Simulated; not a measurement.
# RhAu, PBE: a self-consistent calculation at fixed positions

Program: an electronic-structure code (development build), plane waves with its own PAW datasets. The cell is a known structure type with other elements put in, then strained and with its atoms displaced. It was generated, and needn't be a real material.

## Input

Lengths are in Å, energies in eV and positions fractional. Keys for the starting density, mixing and convergence are left out.

```yaml
crystal:
  lattice:
    - [2.890436, -0.00138, -0.009104]
    - [-0.00138, 2.885792, -0.003019]
    - [-0.012174, -0.004036, 3.84222]
  atoms:
    - { symbol: Rh, position: [0.496359, 0.402456, 0.469674] }
    - { symbol: Au, position: [0.038568, 0.950487, 0.087391] }
kpoints:
  mp_grid: { grid: [6, 6, 5], shift: [0.0, 0.5, 0.5] }
magnetization:
  spin_polarized: false
scf:
  occupations: { method: fermi_dirac }
  lower_state_search: "off"
hamiltonian:
  pseudopotentials: { kind: paw }
  xc: pbe
basis:
  ecutwfc: 420
```

## Result

- Free energy: -19550.5460 eV per cell, -9775.2730 eV per atom (its zero depends on the PAW datasets)
- Energy extrapolated to zero smearing: -19550.4820 eV per cell
- Valence electrons: 36
- k-points at the start of the run: 90
- Spin: not polarised

Electrons near each atom are the smooth valence density's integral over a sphere (radii in Å: Rh 1.40, Au 1.40). The spheres may overlap, only waves up to 11 Å⁻¹ are summed, and the values aren't ionic charges.

| Atom | Electrons |
|---|---|
| Rh 1 | 16.42 |
| Au 2 | 18.15 |

Long-wave Fourier components of the smooth valence density, as its integral over the cell times exp(-iG·r), in electrons:

| h k l | d, Å | Re | Im |
|---|---|---|---|
| 0 0 1 | 3.842 | -0.54 | -9.69 |
| 1 0 0 | 2.890 | 0.61 | -2.96 |
| 0 1 0 | 2.886 | 2.28 | -2.51 |
| 1 0 -1 | 2.317 | 16.4 | 1.28 |
| 0 1 -1 | 2.310 | 13.1 | 9.94 |
| 0 1 1 | 2.305 | 14.1 | 3.81 |
| 1 0 1 | 2.303 | 14.0 | -4.46 |
| 1 -1 0 | 2.043 | 11.9 | -7.68 |
| 1 1 0 | 2.041 | 12.8 | 4.60 |
| 0 0 2 | 1.921 | 8.74 | -3.49 |
| 1 1 -1 | 1.807 | -0.33 | 0.95 |
| 1 -1 -1 | 1.806 | 1.83 | 3.95 |
| 1 -1 1 | 1.802 | -2.56 | -3.00 |
| 1 1 1 | 1.798 | 1.34 | -6.80 |

This state isn't known to be the ground state.
